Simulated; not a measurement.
# Ag4Cd4Pt6Zn2, PBE: a self-consistent calculation at fixed positions

Program: an electronic-structure code (development build), plane waves with its own PAW datasets. The cell is a stack of two films. It was generated, and needn't be a real material.

## Input

Lengths are in Å, energies in eV and positions fractional. Keys for the starting density, mixing and convergence are left out.

```yaml
crystal:
  lattice:
    - [3.5758, -0.024894, -0.125594]
    - [0.024894, -3.632239, -0.037191]
    - [-0.73253, 0.216918, 21.60633]
  atoms:
    - { symbol: Ag, position: [0.010819, 0.686918, 0.094896] }
    - { symbol: Ag, position: [0.020962, 0.672757, 0.237032] }
    - { symbol: Ag, position: [0.975566, 0.700266, 0.36448] }
    - { symbol: Ag, position: [0.0278, 0.70279, 0.510003] }
    - { symbol: Cd, position: [0.49889, 0.178047, 0.031003] }
    - { symbol: Cd, position: [0.542943, 0.192898, 0.170131] }
    - { symbol: Cd, position: [0.526239, 0.125809, 0.305652] }
    - { symbol: Cd, position: [0.47726, 0.195353, 0.436283] }
    - { symbol: Pt, position: [0.966735, 0.504595, 0.610867] }
    - { symbol: Pt, position: [0.936548, 0.548682, 0.832936] }
    - { symbol: Pt, position: [0.484477, 0.52883, 0.724871] }
    - { symbol: Pt, position: [0.455436, 0.528953, 0.934786] }
    - { symbol: Pt, position: [0.479445, 0.987844, 0.615006] }
    - { symbol: Pt, position: [0.428905, 0.049765, 0.834882] }
    - { symbol: Zn, position: [0.960513, 0.005497, 0.721685] }
    - { symbol: Zn, position: [0.000144, 0.002703, 0.938009] }
kpoints:
  mp_grid: { grid: [5, 5, 1], shift: [0.5, 0.0, 0.5] }
magnetization:
  spin_polarized: false
scf:
  occupations: { method: fermi_dirac }
  lower_state_search: "off"
hamiltonian:
  pseudopotentials: { kind: paw }
  xc: pbe
basis:
  ecutwfc: 420
```

## Result

- Free energy: -145154.4031 eV per cell, -9072.1502 eV per atom (its zero depends on the PAW datasets)
- Energy extrapolated to zero smearing: -145154.2704 eV per cell
- Valence electrons: 288
- k-points at the start of the run: 13
- Spin: not polarised

Electrons near each atom are the smooth valence density's integral over a sphere (radii in Å: Ag 1.40, Cd 1.40, Pt 1.40, Zn 1.40). The spheres may overlap, only waves up to 11 Å⁻¹ are summed, and the values aren't ionic charges.

| Atom | Electrons |
|---|---|
| Ag 1 | 18.02 |
| Ag 2 | 18.10 |
| Ag 3 | 18.15 |
| Ag 4 | 18.20 |
| Cd 5 | 18.94 |
| Cd 6 | 18.74 |
| Cd 7 | 18.89 |
| Cd 8 | 18.70 |
| Pt 9 | 17.29 |
| Pt 10 | 17.23 |
| Pt 11 | 17.00 |
| Pt 12 | 17.20 |
| Pt 13 | 17.12 |
| Pt 14 | 17.20 |
| Zn 15 | 11.48 |
| Zn 16 | 11.63 |

Long-wave Fourier components of the smooth valence density, as its integral over the cell times exp(-iG·r), in electrons:

| h k l | d, Å | Re | Im |
|---|---|---|---|
| 0 0 1 | 21.564 | 3.18 | 5.04 |
| 0 0 2 | 10.782 | -8.45 | 5.78 |
| 0 0 3 | 7.188 | 3.19 | 6.15 |
| 0 0 4 | 5.391 | -14.1 | -4.35 |
| 0 0 5 | 4.313 | 3.97 | -7.82 |
| 0 1 0 | 3.631 | 0.38 | 5.77 |
| 0 0 6 | 3.594 | -3.37 | 6.59 |
| 0 1 -1 | 3.593 | 5.31 | -3.82 |
| 0 1 1 | 3.570 | -4.40 | -22.7 |
| 1 0 0 | 3.569 | -9.16 | -0.88 |
| 1 0 -1 | 3.561 | -19.9 | -0.26 |
| 1 0 1 | 3.483 | -10.7 | -2.61 |
| 0 1 -2 | 3.462 | -2.55 | -6.63 |
| 1 0 -2 | 3.460 | -3.74 | -3.03 |

This state isn't known to be the ground state.
